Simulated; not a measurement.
# YPb3, PBE: a self-consistent calculation at fixed positions

Program: an electronic-structure code (development build), plane waves with its own PAW datasets. The cell is a known structure type with other elements put in, then strained and with its atoms displaced. It was generated, and needn't be a real material.

## Input

Lengths are in Å, energies in eV and positions fractional. Keys for the starting density, mixing and convergence are left out.

```yaml
crystal:
  lattice:
    - [4.935851, -0.033144, -0.015717]
    - [-0.033144, 4.984718, 0.008285]
    - [-0.015717, 0.008285, 4.914755]
  atoms:
    - { symbol: "Y", position: [0.032946, 0.974396, 0.981474] }
    - { symbol: Pb, position: [0.024231, 0.485446, 0.536398] }
    - { symbol: Pb, position: [0.453201, 0.995677, 0.536915] }
    - { symbol: Pb, position: [0.504717, 0.484265, 0.960426] }
kpoints:
  mp_grid: { grid: [4, 4, 4], shift: [0.0, 0.5, 0.0] }
magnetization:
  spin_polarized: false
scf:
  occupations: { method: fermi_dirac }
  lower_state_search: "off"
hamiltonian:
  pseudopotentials: { kind: paw }
  xc: pbe
basis:
  ecutwfc: 420
```

## Result

- Free energy: -39568.5458 eV per cell, -9892.1365 eV per atom (its zero depends on the PAW datasets)
- Energy extrapolated to zero smearing: -39568.5008 eV per cell
- Valence electrons: 53
- k-points at the start of the run: 32
- Spin: not polarised

Electrons near each atom are the smooth valence density's integral over a sphere (radii in Å: Y 1.40, Pb 1.40). The spheres may overlap, only waves up to 11 Å⁻¹ are summed, and the values aren't ionic charges.

| Atom | Electrons |
|---|---|
| Y 1 | 8.80 |
| Pb 2 | 12.06 |
| Pb 3 | 12.09 |
| Pb 4 | 12.05 |

Long-wave Fourier components of the smooth valence density, as its integral over the cell times exp(-iG·r), in electrons:

| h k l | d, Å | Re | Im |
|---|---|---|---|
| 0 1 0 | 4.984 | -2.90 | -0.49 |
| 1 0 0 | 4.935 | -2.73 | -6.09 |
| 0 0 1 | 4.915 | -2.73 | 8.50 |
| 1 -1 0 | 3.531 | -2.58 | -3.56 |
| 0 1 1 | 3.505 | -2.27 | -0.65 |
| 0 1 -1 | 3.494 | -2.68 | 2.01 |
| 1 0 -1 | 3.494 | -3.79 | 4.01 |
| 1 1 0 | 3.484 | -2.21 | -1.93 |
| 1 0 1 | 3.471 | -1.80 | 1.32 |
| 1 -1 -1 | 2.877 | 24.3 | -1.66 |
| 1 -1 1 | 2.858 | 25.2 | -3.35 |
| 1 1 -1 | 2.845 | 24.6 | 2.79 |
| 1 1 1 | 2.839 | 25.3 | 1.17 |
| 0 2 0 | 2.492 | 21.6 | 3.88 |

This state isn't known to be the ground state.
